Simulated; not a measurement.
# Cd12Dy, a composed functional: a self-consistent calculation at fixed positions

Program: an electronic-structure code (development build), plane waves with its own PAW datasets. The cell is a known structure type with other elements put in, at an estimated volume. It was generated, and needn't be a real material.

## Input

Lengths are in Å, energies in eV and positions fractional. Keys for the starting density, mixing and convergence are left out.

```yaml
crystal:
  lattice:
    - [0.0, 0.0, 5.785667]
    - [5.210502, -5.210502, 2.892834]
    - [5.210502, 5.210502, -2.892834]
  atoms:
    - { symbol: Cd, position: [0.0, 0.36, 0.36] }
    - { symbol: Cd, position: [0.36, 0.64, 0.36] }
    - { symbol: Cd, position: [0.0, 0.64, 0.64] }
    - { symbol: Cd, position: [0.64, 0.36, 0.64] }
    - { symbol: Cd, position: [0.5, 0.0, 0.5] }
    - { symbol: Cd, position: [0.5, 0.5, 0.0] }
    - { symbol: Cd, position: [0.0, 0.0, 0.5] }
    - { symbol: Cd, position: [0.0, 0.5, 0.0] }
    - { symbol: Cd, position: [0.5, 0.78, 0.78] }
    - { symbol: Cd, position: [0.28, 0.22, 0.78] }
    - { symbol: Cd, position: [0.5, 0.22, 0.22] }
    - { symbol: Cd, position: [0.72, 0.78, 0.22] }
    - { symbol: Dy, position: [0.0, 0.0, 0.0] }
kpoints:
  mp_grid: { grid: [4, 3, 3], shift: [0.5, 0.5, 0.5] }
magnetization:
  spin_polarized: false
scf:
  occupations: { method: fermi_dirac, width: 0.01 }
  lower_state_search: "off"
hamiltonian:
  pseudopotentials: { kind: paw }
  xc: { exchange: { pbe: 0.18, rpbe: 0.82 }, correlation: pbe }
basis:
  ecutwfc: 420
```

## Result

- Free energy: -109746.2468 eV per cell, -8442.0190 eV per atom (its zero depends on the PAW datasets)
- Energy extrapolated to zero smearing: -109746.2353 eV per cell
- Valence electrons: 260
- k-points at the start of the run: 12
- Spin: not polarised

Electrons near each atom are the smooth valence density's integral over a sphere (radii in Å: Cd 1.40, Dy 1.40). The spheres may overlap, only waves up to 11 Å⁻¹ are summed, and the values aren't ionic charges.

| Atom | Electrons |
|---|---|
| Cd 1 | 18.66 |
| Cd 2 | 18.66 |
| Cd 3 | 18.66 |
| Cd 4 | 18.66 |
| Cd 5 | 18.75 |
| Cd 6 | 18.75 |
| Cd 7 | 18.75 |
| Cd 8 | 18.75 |
| Cd 9 | 18.70 |
| Cd 10 | 18.70 |
| Cd 11 | 18.70 |
| Cd 12 | 18.70 |
| Dy 13 | 17.73 |

Long-wave Fourier components of the smooth valence density, as its integral over the cell times exp(-iG·r), in electrons:

| h k l | d, Å | Re | Im |
|---|---|---|---|
| 0 1 0 | 7.369 | -15.3 | 0.00 |
| 0 0 1 | 7.369 | -15.3 | 0.00 |
| 0 1 1 | 5.210 | -21.9 | 0.00 |
| 0 1 -1 | 5.210 | -22.0 | 0.00 |
| 1 0 -1 | 5.058 | -11.8 | 0.00 |
| 1 1 0 | 5.058 | -11.8 | 0.00 |
| 1 1 -1 | 5.058 | -11.8 | 0.00 |
| 1 0 0 | 5.058 | -11.8 | 0.00 |
| 0 2 0 | 3.684 | 7.19 | 0.00 |
| 0 0 2 | 3.684 | 7.19 | 0.00 |
| 1 0 -2 | 3.629 | 11.7 | 0.00 |
| 1 1 1 | 3.629 | 11.7 | 0.00 |
| 1 2 0 | 3.629 | 11.7 | 0.00 |
| 1 2 -1 | 3.629 | 11.7 | 0.00 |

This state isn't known to be the ground state.
